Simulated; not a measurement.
# O4Na2Mn2, RPBE with spin-orbit coupling: a self-consistent calculation at fixed positions

Program: an electronic-structure code (development build), plane waves with its own PAW datasets. The cell matches entry 1527537 of the Crystallography Open Database, at 0.985 times its volume per atom.

## Input

Lengths are in Å, energies in eV and positions fractional. Keys for the starting density, mixing and convergence are left out.

```yaml
crystal:
  lattice:
    - [2.844806, 0.0, 0.0]
    - [0.0, 6.306534, 0.0]
    - [0.0, 0.0, 4.761244]
  atoms:
    - { symbol: O, position: [0.25, 0.172, 0.75] }
    - { symbol: O, position: [0.75, 0.828, 0.25] }
    - { symbol: Na, position: [0.25, 0.133, 0.25] }
    - { symbol: Na, position: [0.75, 0.867, 0.75] }
    - { symbol: O, position: [0.25, 0.582, 0.75] }
    - { symbol: O, position: [0.75, 0.418, 0.25] }
    - { symbol: Mn, position: [0.25, 0.6265, 0.25], spin: 4.5, spin_axis: [0.0, 0.0, 1.0] }
    - { symbol: Mn, position: [0.75, 0.3735, 0.75], spin: -4.5, spin_axis: [0.0, 0.0, 1.0] }
kpoints:
  mp_grid: { grid: [6, 3, 4], shift: [0.5, 0.0, 0.0] }
magnetization:
  noncollinear: true
  spin_orbit: true
scf:
  occupations: { method: cold, width: 0.1004 }
hamiltonian:
  pseudopotentials: { kind: paw_fr }
  xc: rpbe
basis:
  ecutwfc: 420
```

## Result

- Free energy: -13065.8888 eV per cell, -1633.2361 eV per atom (its zero depends on the PAW datasets)
- Energy extrapolated to zero smearing: -13065.8888 eV per cell
- Valence electrons: 72
- k-points at the start of the run: 36
- Spin: spinor wavefunctions
- Total spin moment of the cell: about (0.0, 0.0, 0.0) μB

Electrons near each atom are the smooth valence density's integral over a sphere (radii in Å: O 0.95, Na 1.40, Mn 1.40). The spheres may overlap, only waves up to 11 Å⁻¹ are summed, and the values aren't ionic charges. The spin moments are the program's own, under a smooth weight round each atom that overlaps its neighbours', so an atom can show some of a neighbour's spin and they needn't add up to the total.

| Atom | Electrons | Spin moment (x, y, z), μB |
|---|---|---|
| O 1 | 5.74 | 0.00, 0.00, -0.43 |
| O 2 | 5.74 | 0.00, 0.00, 0.43 |
| Na 3 | 8.54 | 0.00, 0.00, -0.01 |
| Na 4 | 8.54 | 0.00, 0.00, 0.01 |
| O 5 | 5.73 | 0.00, 0.00, -0.22 |
| O 6 | 5.73 | 0.00, 0.00, 0.22 |
| Mn 7 | 15.12 | 0.00, 0.00, 3.35 |
| Mn 8 | 15.12 | 0.00, 0.00, -3.35 |

Long-wave Fourier components of the smooth valence density, as its integral over the cell times exp(-iG·r), in electrons:

| h k l | d, Å | Re | Im |
|---|---|---|---|
| 0 1 0 | 6.306 | -12.4 | 0.00 |
| 0 1 1 | 3.800 | 9.70 | 0.00 |
| 0 1 -1 | 3.800 | -9.70 | 0.00 |
| 0 2 0 | 3.153 | -2.22 | 0.00 |
| 0 2 1 | 2.629 | -17.5 | 0.00 |
| 0 2 -1 | 2.629 | 17.5 | 0.00 |
| 1 1 0 | 2.593 | 0.86 | 0.00 |
| 1 -1 0 | 2.593 | -0.86 | 0.00 |
| 1 0 1 | 2.442 | -14.7 | 0.00 |
| 1 0 -1 | 2.442 | 14.7 | 0.00 |
| 0 0 2 | 2.381 | -44.4 | 0.00 |
| 1 1 1 | 2.277 | 1.22 | 0.00 |
| 1 1 -1 | 2.277 | -1.22 | 0.00 |
| 1 -1 1 | 2.277 | 1.22 | 0.00 |

This state isn't known to be the ground state.
